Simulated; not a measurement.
# K2NaSe6Mn, PBE: a self-consistent calculation at fixed positions

Program: an electronic-structure code (development build), plane waves with its own PAW datasets. The cell is a known structure type with other elements put in, then strained and with its atoms displaced. It was generated, and needn't be a real material.

## Input

Lengths are in Å, energies in eV and positions fractional. Keys for the starting density, mixing and convergence are left out.

```yaml
crystal:
  lattice:
    - [-0.05338, 4.730979, 4.686865]
    - [4.777439, -0.036218, 4.669703]
    - [4.840144, 4.776522, -0.098923]
  atoms:
    - { symbol: K, position: [0.249778, 0.277584, 0.233837] }
    - { symbol: K, position: [0.756873, 0.750886, 0.740781] }
    - { symbol: Na, position: [0.499405, 0.496804, 0.497485] }
    - { symbol: Se, position: [0.770141, 0.236423, 0.236319] }
    - { symbol: Se, position: [0.220681, 0.778255, 0.237718] }
    - { symbol: Se, position: [0.247574, 0.755133, 0.760563] }
    - { symbol: Se, position: [0.773957, 0.223673, 0.75535] }
    - { symbol: Se, position: [0.24991, 0.236492, 0.746688] }
    - { symbol: Se, position: [0.769923, 0.755513, 0.237734] }
    - { symbol: Mn, position: [0.99323, 0.004105, 0.000517] }
kpoints:
  mp_grid: { grid: [3, 3, 3], shift: [0.0, 0.5, 0.5] }
magnetization:
  spin_polarized: false
scf:
  occupations: { method: fermi_dirac }
  lower_state_search: "off"
hamiltonian:
  pseudopotentials: { kind: paw }
  xc: pbe
basis:
  ecutwfc: 420
```

## Result

- Free energy: -41277.0738 eV per cell, -4127.7074 eV per atom (its zero depends on the PAW datasets)
- Energy extrapolated to zero smearing: -41276.9170 eV per cell
- Valence electrons: 138
- k-points at the start of the run: 14
- Spin: not polarised

Electrons near each atom are the smooth valence density's integral over a sphere (radii in Å: K 1.40, Na 1.40, Se 1.40, Mn 1.40). The spheres may overlap, only waves up to 11 Å⁻¹ are summed, and the values aren't ionic charges.

| Atom | Electrons |
|---|---|
| K 1 | 7.87 |
| K 2 | 7.85 |
| Na 3 | 8.90 |
| Se 4 | 15.01 |
| Se 5 | 15.03 |
| Se 6 | 14.96 |
| Se 7 | 15.02 |
| Se 8 | 14.98 |
| Se 9 | 15.03 |
| Mn 10 | 15.57 |

Long-wave Fourier components of the smooth valence density, as its integral over the cell times exp(-iG·r), in electrons:

| h k l | d, Å | Re | Im |
|---|---|---|---|
| 0 0 1 | 5.597 | 10.1 | -0.03 |
| 1 0 0 | 5.525 | 14.0 | 0.36 |
| 0 1 0 | 5.500 | 12.1 | -0.34 |
| 1 1 1 | 5.444 | 11.6 | -0.11 |
| 0 1 1 | 4.834 | 33.8 | 1.50 |
| 1 0 1 | 4.771 | 34.5 | -2.77 |
| 1 1 0 | 4.726 | 34.0 | 2.40 |
| 1 0 -1 | 3.421 | 6.18 | 3.32 |
| 1 1 2 | 3.399 | 6.13 | 1.42 |
| 1 -1 0 | 3.393 | 7.20 | 0.79 |
| 0 1 -1 | 3.387 | 6.33 | -0.51 |
| 1 2 1 | 3.339 | 5.81 | -1.44 |
| 2 1 1 | 3.329 | 6.51 | -1.32 |
| 0 1 2 | 2.932 | -1.67 | -0.93 |

This state isn't known to be the ground state.
